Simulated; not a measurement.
# S4GaInCd, PBE: a self-consistent calculation at fixed positions

Program: an electronic-structure code (development build), plane waves with its own PAW datasets. The cell matches entry 1538374 of the Crystallography Open Database, at 1.025 times its volume per atom.

## Input

Lengths are in Å, energies in eV and positions fractional. Keys for the starting density, mixing and convergence are left out.

```yaml
crystal:
  lattice:
    - [3.946834, 0.0, 0.0]
    - [-1.973417, 3.418059, 0.0]
    - [0.0, 0.0, 12.828472]
  atoms:
    - { symbol: S, position: [0.0, 0.0, 0.342] }
    - { symbol: S, position: [0.3333, 0.6667, 0.102] }
    - { symbol: Ga, position: [0.3333, 0.6667, 0.286] }
    - { symbol: In, position: [0.3333, 0.6667, 0.804] }
    - { symbol: Cd, position: [0.0, 0.0, 0.537] }
    - { symbol: S, position: [0.6667, 0.3333, 0.923] }
    - { symbol: S, position: [0.3333, 0.6667, 0.611] }
kpoints:
  mp_grid: { grid: [5, 5, 2], shift: [0.0, 0.0, 0.5] }
magnetization:
  spin_polarized: false
scf:
  occupations: { method: fermi_dirac }
  lower_state_search: "off"
hamiltonian:
  pseudopotentials: { kind: paw }
  xc: pbe
basis:
  ecutwfc: 420
```

## Result

- Free energy: -21244.7985 eV per cell, -3034.9712 eV per atom (its zero depends on the PAW datasets)
- Energy extrapolated to zero smearing: -21244.7337 eV per cell
- Valence electrons: 70
- k-points at the start of the run: 15
- Spin: not polarised

Electrons near each atom are the smooth valence density's integral over a sphere (radii in Å: S 1.32, Ga 1.40, In 1.40, Cd 1.40). The spheres may overlap, only waves up to 11 Å⁻¹ are summed, and the values aren't ionic charges.

| Atom | Electrons |
|---|---|
| S 1 | 5.40 |
| S 2 | 5.00 |
| Ga 3 | 12.05 |
| In 4 | 11.34 |
| Cd 5 | 18.87 |
| S 6 | 5.04 |
| S 7 | 5.47 |

Long-wave Fourier components of the smooth valence density, as the integral over the cell of the density times exp(-iG·r), in electrons:

| h k l | d, Å | Re | Im |
|---|---|---|---|
| 0 0 1 | 12.829 | -15.3 | 2.02 |
| 0 0 2 | 6.414 | 0.08 | 2.83 |
| 0 0 3 | 4.276 | -9.07 | 16.5 |
| 0 1 0 | 3.418 | 4.04 | 18.3 |
| 1 0 0 | 3.418 | 4.04 | -18.3 |
| 1 -1 0 | 3.418 | 4.02 | 18.3 |
| 0 1 1 | 3.303 | -14.7 | -1.10 |
| 0 1 -1 | 3.303 | -19.6 | -2.48 |
| 1 0 1 | 3.303 | -19.6 | 2.48 |
| 1 0 -1 | 3.303 | -14.7 | 1.10 |
| 1 -1 1 | 3.303 | -14.7 | -1.10 |
| 1 -1 -1 | 3.303 | -19.6 | -2.48 |
| 0 0 4 | 3.207 | 7.29 | -28.4 |
| 0 1 2 | 3.017 | 15.5 | -18.8 |

This state isn't known to be the ground state.
